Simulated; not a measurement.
# O3PbTi, r2SCAN: a self-consistent calculation at fixed positions

Program: an electronic-structure code (development build), plane waves with its own PAW datasets. The cell matches entry 1521255 of the Crystallography Open Database, at 1.000 times its volume per atom.

## Input

Lengths are in Å, energies in eV and positions fractional. Keys for the starting density, mixing and convergence are left out.

```yaml
crystal:
  lattice:
    - [3.9039, 0.0, 0.0]
    - [0.0, 3.9039, 0.0]
    - [0.0, 0.0, 4.1348]
  atoms:
    - { symbol: O, position: [0.5, 0.0, 0.613] }
    - { symbol: O, position: [0.0, 0.5, 0.613] }
    - { symbol: O, position: [0.5, 0.5, 0.1339] }
    - { symbol: Pb, position: [0.0, 0.0, 0.0] }
    - { symbol: Ti, position: [0.5, 0.5, 0.5281] }
kpoints:
  mp_grid: { grid: [5, 5, 4], shift: [0.0, 0.0, 0.5] }
magnetization:
  spin_polarized: false
scf:
  occupations: { method: gaussian, width: 0.0481 }
  lower_state_search: "off"
hamiltonian:
  pseudopotentials: { kind: paw }
  xc: r2scan
basis:
  ecutwfc: 500
```

## Result

- Free energy: -16135.6393 eV per cell, -3227.1279 eV per atom (its zero depends on the PAW datasets)
- Energy extrapolated to zero smearing: -16135.6393 eV per cell
- Valence electrons: 44
- k-points at the start of the run: 12
- Spin: not polarised

Electrons near each atom are the smooth valence density's integral over a sphere (radii in Å: O 0.95, Pb 1.40, Ti 1.40). The spheres may overlap, only waves up to 11 Å⁻¹ are summed, and the values aren't ionic charges.

| Atom | Electrons |
|---|---|
| O 1 | 5.75 |
| O 2 | 5.75 |
| O 3 | 5.84 |
| Pb 4 | 11.82 |
| Ti 5 | 12.49 |

Long-wave Fourier components of the smooth valence density, as its integral over the cell times exp(-iG·r), in electrons:

| h k l | d, Å | Re | Im |
|---|---|---|---|
| 0 0 1 | 4.135 | -3.52 | 4.42 |
| 0 1 0 | 3.904 | -4.34 | 0.00 |
| 1 0 0 | 3.904 | -4.34 | 0.00 |
| 0 1 1 | 2.839 | 10.9 | 2.03 |
| 0 1 -1 | 2.839 | 10.9 | -2.03 |
| 1 0 1 | 2.839 | 10.9 | 2.03 |
| 1 0 -1 | 2.839 | 10.9 | -2.03 |
| 1 1 0 | 2.760 | 9.23 | 0.00 |
| 1 -1 0 | 2.760 | 9.23 | 0.00 |
| 1 1 1 | 2.296 | 7.74 | -6.51 |
| 1 1 -1 | 2.296 | 7.74 | 6.51 |
| 1 -1 1 | 2.296 | 7.74 | -6.51 |
| 1 -1 -1 | 2.296 | 7.74 | 6.51 |
| 0 0 2 | 2.067 | 9.76 | -11.3 |

This state isn't known to be the ground state.
